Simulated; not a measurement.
# Sn2Mn2Co4, PBE: a self-consistent calculation at fixed positions

Program: an electronic-structure code (development build), plane waves with its own PAW datasets. The cell is strained, with displaced atoms. It was generated, and needn't be a real material.

## Input

Lengths are in Å, energies in eV and positions fractional. Keys for the starting density, mixing and convergence are left out.

```yaml
crystal:
  lattice:
    - [-3.059485, -0.026224, 3.030752]
    - [3.051579, -0.009251, 3.022846]
    - [0.016973, 6.045519, -0.035474]
  atoms:
    - { symbol: Sn, position: [0.007051, 0.008353, 0.505159] }
    - { symbol: Sn, position: [0.481875, 0.482617, 0.006164] }
    - { symbol: Mn, position: [0.005617, 0.027402, 0.002174] }
    - { symbol: Mn, position: [0.508408, 0.507375, 0.490863] }
    - { symbol: Co, position: [0.007905, 0.526057, 0.240111] }
    - { symbol: Co, position: [0.52421, 0.021544, 0.739906] }
    - { symbol: Co, position: [0.007799, 0.500342, 0.759128] }
    - { symbol: Co, position: [0.511403, 0.008953, 0.24887] }
kpoints:
  mp_grid: { grid: [4, 4, 3], shift: [0.0, 0.0, 0.5] }
magnetization:
  spin_polarized: false
scf:
  occupations: { method: fermi_dirac }
  lower_state_search: "off"
hamiltonian:
  pseudopotentials: { kind: paw }
  xc: pbe
basis:
  ecutwfc: 420
```

## Result

- Free energy: -40347.7792 eV per cell, -5043.4724 eV per atom (its zero depends on the PAW datasets)
- Energy extrapolated to zero smearing: -40347.3457 eV per cell
- Valence electrons: 126
- k-points at the start of the run: 26
- Spin: not polarised

Electrons near each atom are the smooth valence density's integral over a sphere (radii in Å: Sn 1.40, Mn 1.40, Co 1.39). The spheres may overlap, only waves up to 11 Å⁻¹ are summed, and the values aren't ionic charges.

| Atom | Electrons |
|---|---|
| Sn 1 | 12.56 |
| Sn 2 | 12.59 |
| Mn 3 | 14.56 |
| Mn 4 | 14.51 |
| Co 5 | 16.76 |
| Co 6 | 16.73 |
| Co 7 | 16.73 |
| Co 8 | 16.75 |

Long-wave Fourier components of the smooth valence density, as the integral over the cell of the density times exp(-iG·r), in electrons:

| h k l | d, Å | Re | Im |
|---|---|---|---|
| 0 0 1 | 6.045 | 1.01 | -1.06 |
| 1 0 0 | 4.306 | 0.24 | 0.38 |
| 0 1 0 | 4.295 | -0.09 | -3.63 |
| 1 0 -1 | 3.528 | 7.80 | -3.16 |
| 0 1 -1 | 3.509 | -1.45 | -3.59 |
| 0 1 1 | 3.494 | 5.03 | -1.91 |
| 1 0 1 | 3.487 | 5.62 | -0.54 |
| 1 -1 0 | 3.055 | -13.4 | 1.05 |
| 1 1 0 | 3.027 | -13.0 | 6.43 |
| 0 0 2 | 3.023 | -13.2 | -2.17 |
| 1 -1 -1 | 2.733 | 1.11 | 2.10 |
| 1 -1 1 | 2.721 | -2.76 | 0.53 |
| 1 1 -1 | 2.719 | -1.14 | 1.88 |
| 1 1 1 | 2.694 | -1.00 | 0.73 |

This state isn't known to be the ground state. Spin polarisation was switched off, and a magnetic state may lie much lower.
